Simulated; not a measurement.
# Ba3Ge3, a composed functional: a self-consistent calculation at fixed positions

Program: an electronic-structure code (development build), plane waves with its own PAW datasets. The cell is a known structure type with other elements put in, at an estimated volume. It was generated, and needn't be a real material.

## Input

Lengths are in Å, energies in eV and positions fractional. Keys for the starting density, mixing and convergence are left out.

```yaml
crystal:
  lattice:
    - [2.100416, 3.638045, 0.0]
    - [-4.20085, 0.0, 0.0]
    - [0.0, 0.0, 11.543681]
  atoms:
    - { symbol: Ba, position: [0.00143, 0.99976, 0.43596] }
    - { symbol: Ba, position: [0.00024, 0.00167, 0.76929] }
    - { symbol: Ba, position: [0.99833, 0.99858, 0.10263] }
    - { symbol: Ge, position: [0.66982, 0.33569, 0.60215] }
    - { symbol: Ge, position: [0.66431, 0.33413, 0.93549] }
    - { symbol: Ge, position: [0.66587, 0.33018, 0.26882] }
kpoints:
  mp_grid: { grid: [5, 5, 2], shift: [0.0, 0.0, 0.5] }
magnetization:
  spin_polarized: false
scf:
  occupations: { method: fermi_dirac }
  lower_state_search: "off"
hamiltonian:
  pseudopotentials: { kind: paw }
  xc: { exchange: r2scan, correlation: pbe }
basis:
  ecutwfc: 500
```

## Result

- Free energy: -30797.1047 eV per cell, -5132.8508 eV per atom (its zero depends on the PAW datasets)
- Energy extrapolated to zero smearing: -30796.9599 eV per cell
- Valence electrons: 72
- k-points at the start of the run: 9
- Spin: not polarised

Electrons near each atom are the smooth valence density's integral over a sphere (radii in Å: Ba 1.40, Ge 1.40). The spheres may overlap, only waves up to 11 Å⁻¹ are summed, and the values aren't ionic charges.

| Atom | Electrons |
|---|---|
| Ba 1 | 7.51 |
| Ba 2 | 7.51 |
| Ba 3 | 7.51 |
| Ge 4 | 12.90 |
| Ge 5 | 12.90 |
| Ge 6 | 12.90 |

Long-wave Fourier components of the smooth valence density, as its integral over the cell times exp(-iG·r), in electrons:

| h k l | d, Å | Re | Im |
|---|---|---|---|
| 0 0 3 | 3.848 | 6.24 | 17.2 |
| 0 1 0 | 3.638 | -2.27 | -28.0 |
| 1 -1 0 | 3.638 | -2.27 | -28.0 |
| 1 0 0 | 3.638 | -2.27 | 28.0 |
| 0 1 1 | 3.470 | -0.04 | -0.29 |
| 0 1 -1 | 3.470 | 0.13 | 0.27 |
| 1 0 1 | 3.470 | -0.30 | 0.02 |
| 1 0 -1 | 3.470 | -0.23 | -0.18 |
| 1 -1 1 | 3.470 | 0.27 | 0.10 |
| 1 -1 -1 | 3.470 | 0.17 | -0.25 |
| 0 1 2 | 3.078 | -0.12 | 0.31 |
| 0 1 -2 | 3.078 | -0.34 | 0.05 |
| 1 0 2 | 3.078 | 0.21 | -0.27 |
| 1 0 -2 | 3.078 | -0.21 | 0.26 |

This state isn't known to be the ground state.
